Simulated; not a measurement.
# LaHf2Sb3, r2SCAN with spin-orbit coupling: a self-consistent calculation at fixed positions

Program: an electronic-structure code (development build), plane waves with its own PAW datasets. The cell is a known structure type with other elements put in, at an estimated volume. It was generated, and needn't be a real material.

## Input

Lengths are in Å, energies in eV and positions fractional. Keys for the starting density, mixing and convergence are left out.

```yaml
crystal:
  lattice:
    - [4.145107, 0.0, 0.0]
    - [0.0, 4.145107, 0.0]
    - [0.0, 0.0, 9.148921]
  atoms:
    - { symbol: La, position: [0.0, 0.0, 0.0] }
    - { symbol: Hf, position: [0.0, 0.5, 0.7365] }
    - { symbol: Hf, position: [0.5, 0.0, 0.2635] }
    - { symbol: Sb, position: [0.5, 0.5, 0.0] }
    - { symbol: Sb, position: [0.0, 0.5, 0.3835] }
    - { symbol: Sb, position: [0.5, 0.0, 0.6165] }
kpoints:
  mp_grid: { grid: [4, 4, 2], shift: [0.0, 0.0, 0.0] }
magnetization:
  noncollinear: true
  spin_orbit: true
scf:
  occupations: { method: fermi_dirac, width: 0.0127 }
hamiltonian:
  pseudopotentials: { kind: paw_fr }
  xc: r2scan
basis:
  ecutwfc: 500
```

## Result

- Free energy: -57131.7431 eV per cell, -9521.9572 eV per atom (its zero depends on the PAW datasets)
- Energy extrapolated to zero smearing: -57131.7405 eV per cell
- Valence electrons: 108
- k-points at the start of the run: 12
- Spin: spinor wavefunctions, with every site's spin moment under 0.01 μB

Electrons near each atom are the smooth valence density's integral over a sphere (radii in Å: La 1.40, Hf 1.40, Sb 1.40). The spheres may overlap, only waves up to 11 Å⁻¹ are summed, and the values aren't ionic charges.

| Atom | Electrons |
|---|---|
| La 1 | 8.53 |
| Hf 2 | 23.79 |
| Hf 3 | 23.79 |
| Sb 4 | 13.46 |
| Sb 5 | 13.10 |
| Sb 6 | 13.10 |

Long-wave Fourier components of the smooth valence density, as its integral over the cell times exp(-iG·r), in electrons:

| h k l | d, Å | Re | Im |
|---|---|---|---|
| 0 0 1 | 9.149 | -1.32 | 0.00 |
| 0 0 2 | 4.574 | -21.0 | 0.00 |
| 0 1 0 | 4.145 | -4.84 | 0.00 |
| 1 0 0 | 4.145 | -4.84 | 0.00 |
| 0 1 1 | 3.776 | -4.92 | -25.2 |
| 0 1 -1 | 3.776 | -4.92 | 25.2 |
| 1 0 1 | 3.776 | -4.92 | 25.2 |
| 1 0 -1 | 3.776 | -4.92 | -25.2 |
| 0 1 2 | 3.072 | -5.00 | -12.1 |
| 0 1 -2 | 3.072 | -5.00 | 12.1 |
| 1 0 2 | 3.072 | -5.00 | 12.1 |
| 1 0 -2 | 3.072 | -5.00 | -12.1 |
| 0 0 3 | 3.050 | 32.6 | 0.00 |
| 1 1 0 | 2.931 | -38.9 | 0.00 |

A later search on this cell and these settings reached a lower state, so the state above isn't the ground state.
